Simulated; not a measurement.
# IPd3, a composed functional: a self-consistent calculation at fixed positions

Program: an electronic-structure code (development build), plane waves with its own PAW datasets. The cell is a known structure type with other elements put in, at an estimated volume. It was generated, and needn't be a real material.

## Input

Lengths are in Å, energies in eV and positions fractional. Keys for the starting density, mixing and convergence are left out.

```yaml
crystal:
  lattice:
    - [4.277106, 0.0, 0.0]
    - [0.0, 4.277106, 0.0]
    - [0.0, 0.0, 4.277106]
  atoms:
    - { symbol: I, position: [0.0, 0.0, 0.0] }
    - { symbol: Pd, position: [0.0, 0.5, 0.5] }
    - { symbol: Pd, position: [0.5, 0.0, 0.5] }
    - { symbol: Pd, position: [0.5, 0.5, 0.0] }
kpoints:
  mp_grid: { grid: [4, 4, 4], shift: [0.0, 0.0, 0.0] }
magnetization:
  spin_polarized: false
scf:
  occupations: { method: tetrahedron }
  lower_state_search: "off"
hamiltonian:
  pseudopotentials: { kind: paw }
  xc:
    exchange: { pbe: { weight: 1.0, kappa: 0.492, mu: 0.1537 } }
    correlation: pbesol
basis:
  ecutwfc: 420
```

## Result

- Free energy: -28233.0746 eV per cell, -7058.2687 eV per atom (its zero depends on the PAW datasets)
- Valence electrons: 71
- k-points at the start of the run: 10
- Spin: not polarised

Electrons near each atom are the smooth valence density's integral over a sphere (radii in Å: I 1.40, Pd 1.40). The spheres may overlap, only waves up to 11 Å⁻¹ are summed, and the values aren't ionic charges.

| Atom | Electrons |
|---|---|
| I 1 | 14.93 |
| Pd 2 | 17.08 |
| Pd 3 | 17.08 |
| Pd 4 | 17.08 |

Long-wave Fourier components of the smooth valence density, as its integral over the cell times exp(-iG·r), in electrons:

| h k l | d, Å | Re | Im |
|---|---|---|---|
| 0 0 1 | 4.277 | -1.73 | 0.00 |
| 0 1 0 | 4.277 | -1.73 | 0.00 |
| 1 0 0 | 4.277 | -1.73 | 0.00 |
| 0 1 1 | 3.024 | -1.62 | 0.00 |
| 0 1 -1 | 3.024 | -1.62 | 0.00 |
| 1 0 1 | 3.024 | -1.62 | 0.00 |
| 1 0 -1 | 3.024 | -1.62 | 0.00 |
| 1 1 0 | 3.024 | -1.62 | 0.00 |
| 1 -1 0 | 3.024 | -1.62 | 0.00 |
| 1 1 1 | 2.469 | 37.5 | 0.00 |
| 1 1 -1 | 2.469 | 37.5 | 0.00 |
| 1 -1 1 | 2.469 | 37.5 | 0.00 |
| 1 -1 -1 | 2.469 | 37.5 | 0.00 |
| 0 0 2 | 2.139 | 31.6 | 0.00 |

This state isn't known to be the ground state.
